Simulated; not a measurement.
# CaMnO2, a composed functional: a self-consistent calculation at fixed positions

Program: an electronic-structure code (development build), plane waves with its own PAW datasets. The cell is a known structure type with other elements put in, at an estimated volume. It was generated, and needn't be a real material.

## Input

Lengths are in Å, energies in eV and positions fractional. Keys for the starting density, mixing and convergence are left out.

```yaml
crystal:
  lattice:
    - [3.924813, 0.0, 0.0]
    - [0.0, 3.924813, 0.0]
    - [0.0, 0.0, 3.383662]
  atoms:
    - { symbol: Ca, position: [0.5, 0.5, 0.5] }
    - { symbol: Mn, position: [0.0, 0.0, 0.0], spin: 4.5 }
    - { symbol: O, position: [0.5, 0.0, 0.0] }
    - { symbol: O, position: [0.0, 0.5, 0.0] }
kpoints:
  mp_grid: { grid: [3, 3, 3], shift: [0, 0, 0] }
magnetization:
  spin_polarized: true
scf:
  occupations: { method: methfessel_paxton, width: 0.0513 }
hamiltonian:
  pseudopotentials: { kind: paw }
  xc:
    exchange: pbe
    correlation: pbe
    exx: { coeff: 0.157, omega: 0.252 }
basis:
  ecutwfc: 420
```

## Result

The hybrid ran on the mesh above. Its free energy and density were then corrected to a 5×5×5 mesh, by adding the change that a PBE run showed between the two meshes.

- Free energy: -6854.0331 eV per cell, -1713.5083 eV per atom (its zero depends on the PAW datasets)
- Valence electrons: 37
- k-points at the start of the run: 6
- Spin: collinear
- Total spin moment of the cell: about 3.7 μB

Electrons near each atom are the smooth valence density's integral over a sphere (radii in Å: Ca 1.40, Mn 1.40, O 0.95). The spheres may overlap, only waves up to 11 Å⁻¹ are summed, and the values aren't ionic charges. The spin moments are the program's own, from other spheres that don't overlap.

| Atom | Electrons | Spin moment, μB |
|---|---|---|
| Ca 1 | 8.42 | -0.01 |
| Mn 2 | 14.88 | 3.46 |
| O 3 | 5.72 | 0.04 |
| O 4 | 5.72 | 0.04 |

Long-wave Fourier components of the smooth valence density, as its integral over the cell times exp(-iG·r), in electrons:

| h k l | d, Å | Re | Im |
|---|---|---|---|
| 0 1 0 | 3.925 | 4.99 | 0.00 |
| 1 0 0 | 3.925 | 4.99 | 0.00 |
| 0 0 1 | 3.384 | 14.5 | 0.00 |
| 1 1 0 | 2.775 | 6.52 | 0.00 |
| 1 -1 0 | 2.775 | 6.52 | 0.00 |
| 0 1 1 | 2.563 | 14.1 | 0.00 |
| 0 1 -1 | 2.563 | 14.1 | 0.00 |
| 1 0 1 | 2.563 | 14.1 | 0.00 |
| 1 0 -1 | 2.563 | 14.1 | 0.00 |
| 1 1 1 | 2.146 | -2.55 | 0.00 |
| 1 1 -1 | 2.146 | -2.55 | 0.00 |
| 1 -1 1 | 2.146 | -2.55 | 0.00 |
| 1 -1 -1 | 2.146 | -2.55 | 0.00 |
| 0 2 0 | 1.962 | 16.9 | 0.00 |

This state isn't known to be the ground state.
